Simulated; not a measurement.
# Zn8Er4Fe4, PBE: a self-consistent calculation at fixed positions

Program: an electronic-structure code (development build), plane waves with its own PAW datasets. The cell is a known structure type with other elements put in, at an estimated volume. It was generated, and needn't be a real material.

## Input

Lengths are in Å, energies in eV and positions fractional. Keys for the starting density, mixing and convergence are left out.

```yaml
crystal:
  lattice:
    - [6.283609, 0.0, 0.0]
    - [0.0, 7.570638, 0.0]
    - [0.0, 0.0, 6.081903]
  atoms:
    - { symbol: Zn, position: [0.37743, 0.32463, 0.67579] }
    - { symbol: Zn, position: [0.62257, 0.67537, 0.17579] }
    - { symbol: Zn, position: [0.12257, 0.82463, 0.17579] }
    - { symbol: Zn, position: [0.87743, 0.17537, 0.67579] }
    - { symbol: Zn, position: [0.02889, 0.44746, 0.32418] }
    - { symbol: Zn, position: [0.97111, 0.55254, 0.82418] }
    - { symbol: Zn, position: [0.47111, 0.94746, 0.82418] }
    - { symbol: Zn, position: [0.52889, 0.05254, 0.32418] }
    - { symbol: Er, position: [0.5814, 0.6222, 0.6244] }
    - { symbol: Er, position: [0.4186, 0.3778, 0.1244] }
    - { symbol: Er, position: [0.9186, 0.1222, 0.1244] }
    - { symbol: Er, position: [0.0814, 0.8778, 0.6244] }
    - { symbol: Fe, position: [0.0762, 0.3734, 0.6245] }
    - { symbol: Fe, position: [0.9238, 0.6266, 0.1245] }
    - { symbol: Fe, position: [0.4238, 0.8734, 0.1245] }
    - { symbol: Fe, position: [0.5762, 0.1266, 0.6245] }
kpoints:
  mp_grid: { grid: [3, 3, 3], shift: [0.0, 0.0, 0.5] }
magnetization:
  spin_polarized: false
scf:
  occupations: { method: fermi_dirac, width: 0.1029 }
  lower_state_search: "off"
hamiltonian:
  pseudopotentials: { kind: paw }
  xc: pbe
basis:
  ecutwfc: 420
```

## Result

- Free energy: -92794.9358 eV per cell, -5799.6835 eV per atom (its zero depends on the PAW datasets)
- Energy extrapolated to zero smearing: -92793.6322 eV per cell
- Valence electrons: 248
- k-points at the start of the run: 8
- Spin: not polarised

Electrons near each atom are the smooth valence density's integral over a sphere (radii in Å: Zn 1.40, Er 1.40, Fe 1.40). The spheres may overlap, only waves up to 11 Å⁻¹ are summed, and the values aren't ionic charges.

| Atom | Electrons |
|---|---|
| Zn 1 | 12.47 |
| Zn 2 | 12.47 |
| Zn 3 | 12.47 |
| Zn 4 | 12.47 |
| Zn 5 | 12.57 |
| Zn 6 | 12.57 |
| Zn 7 | 12.57 |
| Zn 8 | 12.57 |
| Er 9 | 20.02 |
| Er 10 | 20.02 |
| Er 11 | 20.02 |
| Er 12 | 20.02 |
| Fe 13 | 17.25 |
| Fe 14 | 17.25 |
| Fe 15 | 17.25 |
| Fe 16 | 17.25 |

Long-wave Fourier components of the smooth valence density, as its integral over the cell times exp(-iG·r), in electrons:

| h k l | d, Å | Re | Im |
|---|---|---|---|
| 1 1 0 | 4.835 | -14.0 | 0.00 |
| 1 -1 0 | 4.835 | -14.0 | 0.00 |
| 0 1 1 | 4.741 | 13.4 | 15.0 |
| 0 1 -1 | 4.741 | -13.4 | 15.0 |
| 0 2 0 | 3.785 | 8.89 | 0.00 |
| 1 1 1 | 3.785 | -0.20 | -3.53 |
| 1 1 -1 | 3.785 | 0.20 | -3.53 |
| 1 -1 1 | 3.785 | -0.20 | -3.53 |
| 1 -1 -1 | 3.785 | 0.20 | -3.53 |
| 1 2 0 | 3.242 | 75.6 | 0.00 |
| 1 -2 0 | 3.242 | -75.6 | 0.00 |
| 2 0 0 | 3.142 | 91.7 | 0.00 |
| 0 0 2 | 3.041 | -39.9 | -105 |
| 2 1 0 | 2.902 | 33.0 | 0.00 |

This state isn't known to be the ground state.
